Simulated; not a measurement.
# Ag2ErIn, PBE: a self-consistent calculation at fixed positions

Program: an electronic-structure code (development build), plane waves with its own PAW datasets. The cell is strained, with displaced atoms. It was generated, and needn't be a real material.

## Input

Lengths are in Å, energies in eV and positions fractional. Keys for the starting density, mixing and convergence are left out.

```yaml
crystal:
  lattice:
    - [-0.072414, 3.368968, 3.3705]
    - [3.437394, -0.043003, 3.341089]
    - [3.462105, 3.364268, -0.067714]
  atoms:
    - { symbol: Ag, position: [0.261396, 0.22405, 0.296993] }
    - { symbol: Ag, position: [0.770332, 0.802229, 0.758079] }
    - { symbol: Er, position: [0.973982, 0.00656, 0.019643] }
    - { symbol: In, position: [0.473199, 0.55307, 0.437481] }
kpoints:
  mp_grid: { grid: [5, 5, 5], shift: [0.0, 0.0, 0.0] }
magnetization:
  spin_polarized: true
scf:
  occupations: { method: cold, width: 0.1539 }
hamiltonian:
  pseudopotentials: { kind: paw }
  xc: pbe
basis:
  ecutwfc: 420
```

## Result

- Free energy: -32866.6410 eV per cell, -8216.6603 eV per atom (its zero depends on the PAW datasets)
- Energy extrapolated to zero smearing: -32866.6282 eV per cell
- Valence electrons: 73
- k-points at the start of the run: 63
- Spin: collinear
- Total spin moment of the cell: about 2.6 μB

Electrons near each atom are the smooth valence density's integral over a sphere (radii in Å: Ag 1.40, Er 1.40, In 1.40). The spheres may overlap, only waves up to 11 Å⁻¹ are summed, and the values aren't ionic charges. The spin moments are the program's own, from other spheres that don't overlap.

| Atom | Electrons | Spin moment, μB |
|---|---|---|
| Ag 1 | 18.24 | 0.00 |
| Ag 2 | 18.23 | 0.00 |
| Er 3 | 20.06 | 2.56 |
| In 4 | 11.62 | 0.00 |

Long-wave Fourier components of the smooth valence density, as its integral over the cell times exp(-iG·r), in electrons:

| h k l | d, Å | Re | Im |
|---|---|---|---|
| 1 0 0 | 3.989 | 8.30 | 1.11 |
| 0 0 1 | 3.983 | 4.56 | -5.03 |
| 0 1 0 | 3.945 | 15.2 | 1.75 |
| 1 1 1 | 3.879 | 3.57 | -0.53 |
| 0 1 1 | 3.485 | -2.59 | 4.91 |
| 1 1 0 | 3.389 | -2.23 | 5.33 |
| 1 0 1 | 3.388 | -3.62 | 12.4 |
| 1 0 -1 | 2.465 | 39.0 | 3.70 |
| 1 -1 0 | 2.446 | 38.1 | 5.11 |
| 1 1 2 | 2.412 | 35.0 | -8.53 |
| 0 1 -1 | 2.410 | 36.0 | -1.21 |
| 1 2 1 | 2.396 | 35.4 | -9.24 |
| 2 1 1 | 2.382 | 35.6 | -4.66 |
| 1 -1 -1 | 2.113 | 6.94 | 3.20 |

This state isn't known to be the ground state. An open f shell has many self-consistent states, and a run often ends in a higher one.
